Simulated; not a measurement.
# Cu2Ge2Gd, a composed functional +U: a self-consistent calculation at fixed positions

Program: an electronic-structure code (development build), plane waves with its own PAW datasets. The cell is a known structure type with other elements put in, at an estimated volume. It was generated, and needn't be a real material.

## Input

Lengths are in Å, energies in eV and positions fractional. Keys for the starting density, mixing and convergence are left out.

```yaml
crystal:
  lattice:
    - [0.0, 3.979634, 0.0]
    - [3.979634, 0.0, 0.0]
    - [1.989817, 1.989817, -5.069923]
  atoms:
    - { symbol: Cu, position: [0.75, 0.25, 0.5] }
    - { symbol: Cu, position: [0.25, 0.75, 0.5] }
    - { symbol: Ge, position: [0.368, 0.368, 0.264] }
    - { symbol: Ge, position: [0.632, 0.632, 0.736] }
    - { symbol: Gd, position: [0.0, 0.0, 0.0] }
kpoints:
  mp_grid: { grid: [5, 5, 4], shift: [0.0, 0.0, 0.0] }
magnetization:
  spin_polarized: false
scf:
  occupations: { method: fermi_dirac }
hamiltonian:
  pseudopotentials: { kind: paw }
  xc:
    exchange: { pbe: { weight: 1.0, kappa: 1.047, mu: 0.1033 } }
    correlation: pbesol
  hubbard:
    projectors: all-electron-ortho-atomic
    sites: [{ species: Gd, l: f, u: 5.52, j: 0.53 }]
basis:
  ecutwfc: 420
```

## Result

- Free energy: -30845.6008 eV per cell, -6169.1202 eV per atom (its zero depends on the PAW datasets)
- Energy extrapolated to zero smearing: -30845.5592 eV per cell
- Valence electrons: 84
- k-points at the start of the run: 51 (the crystal's symmetry wasn't imposed)
- Spin: not polarised

Electrons near each atom are the smooth valence density's integral over a sphere (radii in Å: Cu 1.40, Ge 1.40, Gd 1.40). The spheres may overlap, only waves up to 11 Å⁻¹ are summed, and the values aren't ionic charges.

| Atom | Electrons |
|---|---|
| Cu 1 | 18.99 |
| Cu 2 | 18.99 |
| Ge 3 | 13.36 |
| Ge 4 | 13.36 |
| Gd 5 | 16.01 |

Eigenvalues of the Hubbard occupation matrices (for one spin):

- Gd 5 4f: 0.00 0.00 0.00 0.92 0.97 0.98 0.98

Long-wave Fourier components of the smooth valence density, as its integral over the cell times exp(-iG·r), in electrons:

| h k l | d, Å | Re | Im |
|---|---|---|---|
| 0 0 1 | 5.070 | -21.9 | 0.00 |
| 0 1 0 | 3.704 | -2.18 | 0.00 |
| 0 1 1 | 3.704 | -2.18 | 0.00 |
| 1 0 0 | 3.704 | -2.17 | 0.00 |
| 1 0 1 | 3.704 | -2.17 | 0.00 |
| 1 1 1 | 2.814 | 0.38 | 0.00 |
| 1 -1 0 | 2.814 | 0.38 | 0.00 |
| 0 1 2 | 2.576 | 23.2 | 0.00 |
| 0 1 -1 | 2.576 | 23.2 | 0.00 |
| 1 0 2 | 2.576 | 23.2 | 0.00 |
| 1 0 -1 | 2.576 | 23.2 | 0.00 |
| 0 0 2 | 2.535 | 18.4 | 0.00 |
| 1 1 0 | 2.460 | 33.4 | 0.00 |
| 1 1 2 | 2.460 | 33.4 | 0.00 |

This state isn't known to be the ground state.
